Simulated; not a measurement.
# Sb2Cd2Cl2S4, PBEsol: a self-consistent calculation at fixed positions

Program: an electronic-structure code (development build), plane waves with its own PAW datasets. The cell is a known structure type with other elements put in, then strained and with its atoms displaced. It was generated, and needn't be a real material.

## Input

Lengths are in Å, energies in eV and positions fractional. Keys for the starting density, mixing and convergence are left out.

```yaml
crystal:
  lattice:
    - [-0.047282, 3.72273, -0.009074]
    - [6.246326, -1.939173, -0.136651]
    - [0.390839, 0.020046, -9.500003]
  atoms:
    - { symbol: Sb, position: [0.24182, 0.544807, 0.286636] }
    - { symbol: Sb, position: [0.733845, 0.432162, 0.703508] }
    - { symbol: Cd, position: [0.986328, 0.992209, 0.020169] }
    - { symbol: Cd, position: [0.96648, 0.002294, 0.50217] }
    - { symbol: Cl, position: [0.366774, 0.737655, 0.919789] }
    - { symbol: Cl, position: [0.617561, 0.250886, 0.069547] }
    - { symbol: S, position: [0.338561, 0.6791, 0.558519] }
    - { symbol: S, position: [0.620502, 0.265061, 0.451387] }
    - { symbol: S, position: [0.93432, 0.827224, 0.264601] }
    - { symbol: S, position: [0.065333, 0.16091, 0.741925] }
kpoints:
  mp_grid: { grid: [5, 3, 2], shift: [0.5, 0.0, 0.0] }
magnetization:
  spin_polarized: false
scf:
  occupations: { method: fermi_dirac, width: 0.0593 }
  lower_state_search: "off"
hamiltonian:
  pseudopotentials: { kind: paw }
  xc: pbesol
basis:
  ecutwfc: 420
```

## Result

- Free energy: -34850.6723 eV per cell, -3485.0672 eV per atom (its zero depends on the PAW datasets)
- Energy extrapolated to zero smearing: -34850.6723 eV per cell
- Valence electrons: 108
- k-points at the start of the run: 16
- Spin: not polarised

Electrons near each atom are the smooth valence density's integral over a sphere (radii in Å: Sb 1.40, Cd 1.40, Cl 1.28, S 1.32). The spheres may overlap, only waves up to 11 Å⁻¹ are summed, and the values aren't ionic charges.

| Atom | Electrons |
|---|---|
| Sb 1 | 12.89 |
| Sb 2 | 13.00 |
| Cd 3 | 18.74 |
| Cd 4 | 18.85 |
| Cl 5 | 6.17 |
| Cl 6 | 6.21 |
| S 7 | 5.28 |
| S 8 | 5.35 |
| S 9 | 5.40 |
| S 10 | 5.39 |

Long-wave Fourier components of the smooth valence density, as its integral over the cell times exp(-iG·r), in electrons:

| h k l | d, Å | Re | Im |
|---|---|---|---|
| 0 0 1 | 9.489 | -6.90 | -1.57 |
| 0 1 0 | 6.210 | 13.6 | -1.41 |
| 0 1 1 | 5.355 | 15.4 | 0.27 |
| 0 1 -1 | 5.051 | -0.92 | 3.53 |
| 0 0 2 | 4.744 | 17.3 | -5.50 |
| 0 1 2 | 3.892 | 34.5 | -2.41 |
| 0 1 -2 | 3.659 | 48.2 | 3.20 |
| 1 -1 0 | 3.590 | 18.6 | 3.75 |
| 1 0 0 | 3.541 | 24.6 | 3.50 |
| 1 -1 -1 | 3.373 | -9.49 | -0.74 |
| 1 -1 1 | 3.344 | 9.36 | -3.88 |
| 1 0 1 | 3.343 | -13.1 | -5.07 |
| 1 0 -1 | 3.292 | 10.1 | 0.80 |
| 0 0 3 | 3.163 | 11.2 | -3.10 |

This state isn't known to be the ground state.
